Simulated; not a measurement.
# Tl8Be2, HSE06: a self-consistent calculation at fixed positions

Program: an electronic-structure code (development build), plane waves with its own PAW datasets. The cell is a known structure type with other elements put in, at an estimated volume. It was generated, and needn't be a real material.

## Input

Lengths are in Å, energies in eV and positions fractional. Keys for the starting density, mixing and convergence are left out.

```yaml
crystal:
  lattice:
    - [-4.106737, 4.106737, 3.703231]
    - [4.106737, -4.106737, 3.703231]
    - [4.106737, 4.106737, -3.703231]
  atoms:
    - { symbol: Tl, position: [0.361, 0.804, 0.557] }
    - { symbol: Tl, position: [0.804, 0.747, 0.443] }
    - { symbol: Tl, position: [0.747, 0.804, 0.943] }
    - { symbol: Tl, position: [0.804, 0.361, 0.057] }
    - { symbol: Tl, position: [0.639, 0.196, 0.443] }
    - { symbol: Tl, position: [0.196, 0.639, 0.943] }
    - { symbol: Tl, position: [0.253, 0.196, 0.057] }
    - { symbol: Tl, position: [0.196, 0.253, 0.557] }
    - { symbol: Be, position: [0.125, 0.875, 0.25] }
    - { symbol: Be, position: [0.875, 0.125, 0.75] }
kpoints:
  mp_grid: { grid: [2, 2, 2], shift: [0, 0, 0] }
magnetization:
  spin_polarized: false
scf:
  occupations: { method: fermi_dirac }
hamiltonian:
  pseudopotentials: { kind: paw }
  xc: hse06
basis:
  ecutwfc: 420
```

## Result

The hybrid ran on the mesh above. Its free energy and density were then corrected to a 3×3×3 mesh, by adding the change that a PBE run showed between the two meshes.

- Free energy: -91762.9715 eV per cell, -9176.2971 eV per atom (its zero depends on the PAW datasets)
- Valence electrons: 108
- k-points at the start of the run: 4
- Spin: not polarised

Electrons near each atom are the smooth valence density's integral over a sphere (radii in Å: Tl 1.40, Be 1.31). The spheres may overlap, only waves up to 11 Å⁻¹ are summed, and the values aren't ionic charges.

| Atom | Electrons |
|---|---|
| Tl 1 | 11.30 |
| Tl 2 | 11.30 |
| Tl 3 | 11.30 |
| Tl 4 | 11.30 |
| Tl 5 | 11.30 |
| Tl 6 | 11.30 |
| Tl 7 | 11.30 |
| Tl 8 | 11.30 |
| Be 9 | 1.74 |
| Be 10 | 1.74 |

Long-wave Fourier components of the smooth valence density, as its integral over the cell times exp(-iG·r), in electrons:

| h k l | d, Å | Re | Im |
|---|---|---|---|
| 0 1 0 | 5.500 | 2.03 | 0.00 |
| 0 1 -1 | 5.500 | -2.03 | 0.00 |
| 1 0 0 | 5.500 | 2.03 | 0.00 |
| 1 0 -1 | 5.500 | 2.03 | 0.00 |
| 1 -1 -1 | 4.107 | 11.0 | 0.00 |
| 1 -1 1 | 4.107 | -11.0 | 0.00 |
| 0 1 1 | 3.291 | -16.7 | 0.00 |
| 1 -2 0 | 3.291 | 16.7 | 0.00 |
| 1 -2 1 | 3.291 | 16.7 | 0.00 |
| 2 -1 0 | 3.291 | 16.7 | 0.00 |
| 2 -1 -1 | 3.291 | -16.7 | 0.00 |
| 0 1 -2 | 3.291 | 16.7 | 0.00 |
| 1 0 1 | 3.291 | 16.7 | 0.00 |
| 1 0 -2 | 3.291 | 16.7 | 0.00 |

This state isn't known to be the ground state.
